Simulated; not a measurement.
# Mo2Cl6, PBE: a self-consistent calculation at fixed positions

Program: an electronic-structure code (development build), plane waves with its own PAW datasets. The cell is a crystal's, with a point defect. It was generated, and needn't be a real material. It carries a charge of +1 e.

## Input

Lengths are in Å, energies in eV and positions fractional. Keys for the starting density, mixing and convergence are left out.

```yaml
crystal:
  lattice:
    - [3.055126, 4.667987, -0.107296]
    - [3.097484, -4.694467, 0.113734]
    - [4.165833, 0.117867, -6.26763]
  atoms:
    - { symbol: Mo, position: [0.154698, 0.872859, 0.998609] }
    - { symbol: Cl, position: [0.855717, 0.151267, 0.973412] }
    - { symbol: Cl, position: [0.667832, 0.364586, 0.784816] }
    - { symbol: Cl, position: [0.675755, 0.332001, 0.212238] }
    - { symbol: Cl, position: [0.353002, 0.702332, 0.218855] }
    - { symbol: Mo, position: [0.391334, 0.710495, 0.758488] }
    - { symbol: Cl, position: [0.040438, 0.041894, 0.698118] }
    - { symbol: Cl, position: [0.022371, 0.013994, 0.260411] }
kpoints:
  mp_grid: { grid: [4, 4, 3], shift: [0.0, 0.5, 0.5] }
magnetization:
  spin_polarized: false
scf:
  occupations: { method: fermi_dirac }
  lower_state_search: "off"
hamiltonian:
  pseudopotentials: { kind: paw }
  xc: pbe
total_charge: 1
basis:
  ecutwfc: 420
```

## Result

- Free energy: -16391.5667 eV per cell, -2048.9458 eV per atom (its zero depends on the PAW datasets)
- Energy extrapolated to zero smearing: -16391.4099 eV per cell
- Valence electrons: 69
- k-points at the start of the run: 24
- Spin: not polarised

Electrons near each atom are the smooth valence density's integral over a sphere (radii in Å: Mo 1.40, Cl 1.28). The spheres may overlap, only waves up to 11 Å⁻¹ are summed, and the values aren't ionic charges.

| Atom | Electrons |
|---|---|
| Mo 1 | 12.45 |
| Cl 2 | 6.19 |
| Cl 3 | 6.14 |
| Cl 4 | 6.05 |
| Cl 5 | 6.13 |
| Mo 6 | 12.10 |
| Cl 7 | 6.10 |
| Cl 8 | 6.19 |

Long-wave Fourier components of the smooth valence density, as the integral over the cell of the density times exp(-iG·r), in electrons:

| h k l | d, Å | Re | Im |
|---|---|---|---|
| 0 0 1 | 6.267 | 19.8 | 6.57 |
| 1 0 1 | 4.980 | 7.58 | -8.78 |
| 0 1 1 | 4.957 | 2.22 | 1.81 |
| 1 -1 0 | 4.678 | -5.22 | -1.26 |
| 0 1 0 | 4.558 | 10.1 | 8.19 |
| 1 0 0 | 4.435 | 3.03 | -8.24 |
| 1 -1 1 | 3.833 | -11.7 | -6.36 |
| 1 -1 -1 | 3.670 | -1.39 | -4.42 |
| 1 0 2 | 3.520 | 10.7 | -1.57 |
| 0 1 2 | 3.446 | 8.70 | -2.54 |
| 0 0 2 | 3.134 | -13.1 | -0.78 |
| 0 1 -1 | 3.064 | 8.59 | 4.45 |
| 1 1 1 | 3.031 | 17.2 | 1.40 |
| 1 0 -1 | 2.984 | 1.29 | 0.99 |

This state isn't known to be the ground state.
